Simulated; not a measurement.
# Rh4As4Se4, PBE +U: a self-consistent calculation at fixed positions

Program: an electronic-structure code (development build), plane waves with its own PAW datasets. The cell is a slab in vacuum. It was generated, and needn't be a real material.

## Input

Lengths are in Å, energies in eV and positions fractional. Keys for the starting density, mixing and convergence are left out.

```yaml
crystal:
  lattice:
    - [5.806717, 0.0, 0.0]
    - [0.1048, -5.905026, 0.0]
    - [0.0, 0.0, 22.20725218]
  atoms:
    - { symbol: Rh, position: [0.025813, 0.982445, 0.51725536], spin: 1.0 }
    - { symbol: Rh, position: [0.995811, 0.495225, 0.38512515], spin: -1.0 }
    - { symbol: Rh, position: [0.523233, 0.492934, 0.51824467], spin: 1.0 }
    - { symbol: Rh, position: [0.49702, 0.003725, 0.38275785], spin: -1.0 }
    - { symbol: As, position: [0.631072, 0.633199, 0.41514359] }
    - { symbol: As, position: [0.397462, 0.868496, 0.545891] }
    - { symbol: As, position: [0.909265, 0.104978, 0.61724216] }
    - { symbol: As, position: [0.142752, 0.377423, 0.48674107] }
    - { symbol: Se, position: [0.410666, 0.365028, 0.61207167] }
    - { symbol: Se, position: [0.635846, 0.116648, 0.48243033] }
    - { symbol: Se, position: [0.127626, 0.876635, 0.41267791] }
    - { symbol: Se, position: [0.884236, 0.614482, 0.54746334] }
kpoints:
  mp_grid: { grid: [3, 3, 1], shift: [0.0, 0.0, 0.0] }
magnetization:
  spin_polarized: true
scf:
  occupations: { method: cold, width: 0.0585 }
  lower_state_search: "off"
hamiltonian:
  pseudopotentials: { kind: paw }
  xc: pbe
  hubbard:
    projectors: all-electron-ortho-atomic
    sites: [{ species: Rh, l: d, u_eff: 2.9 }]
efield:
  axis: 3
  dipole_correction: true
basis:
  ecutwfc: 420
```

## Result

- Free energy: -66903.0140 eV per cell, -5575.2512 eV per atom (its zero depends on the PAW datasets)
- Energy extrapolated to zero smearing: -66903.0158 eV per cell
- Valence electrons: 192
- k-points at the start of the run: 5
- Spin: collinear
- Total spin moment of the cell: about -0.6 μB

Electrons near each atom are the smooth valence density's integral over a sphere (radii in Å: Rh 1.40, As 1.40, Se 1.40). The spheres may overlap, only waves up to 11 Å⁻¹ are summed, and the values aren't ionic charges. The spin moments are the program's own, from other spheres that don't overlap.

| Atom | Electrons | Spin moment, μB |
|---|---|---|
| Rh 1 | 16.69 | -0.02 |
| Rh 2 | 16.23 | -0.02 |
| Rh 3 | 16.85 | -0.02 |
| Rh 4 | 16.23 | -0.43 |
| As 5 | 14.06 | 0.04 |
| As 6 | 14.11 | -0.03 |
| As 7 | 13.61 | 0.01 |
| As 8 | 14.13 | 0.00 |
| Se 9 | 14.87 | 0.01 |
| Se 10 | 15.18 | -0.01 |
| Se 11 | 15.10 | 0.01 |
| Se 12 | 15.21 | -0.01 |

Long-wave Fourier components of the smooth valence density, as the integral over the cell of the density times exp(-iG·r), in electrons:

| h k l | d, Å | Re | Im |
|---|---|---|---|
| 0 0 1 | 22.207 | -168 | -8.33 |
| 0 0 2 | 11.104 | 108 | 11.3 |
| 0 0 3 | 7.402 | -39.7 | -6.28 |
| 0 1 0 | 5.905 | 1.50 | 1.62 |
| 1 0 0 | 5.806 | -1.10 | 0.77 |
| 0 1 1 | 5.707 | 13.8 | -3.99 |
| 0 1 -1 | 5.707 | -15.3 | -1.72 |
| 1 0 1 | 5.617 | 0.78 | -1.16 |
| 1 0 -1 | 5.617 | 1.52 | -0.27 |
| 0 0 4 | 5.552 | -7.89 | -5.25 |
| 0 1 2 | 5.214 | -21.4 | 7.28 |
| 0 1 -2 | 5.214 | 19.4 | 2.70 |
| 1 0 2 | 5.145 | -0.84 | 1.70 |
| 1 0 -2 | 5.145 | -1.62 | -0.42 |

This state isn't known to be the ground state.
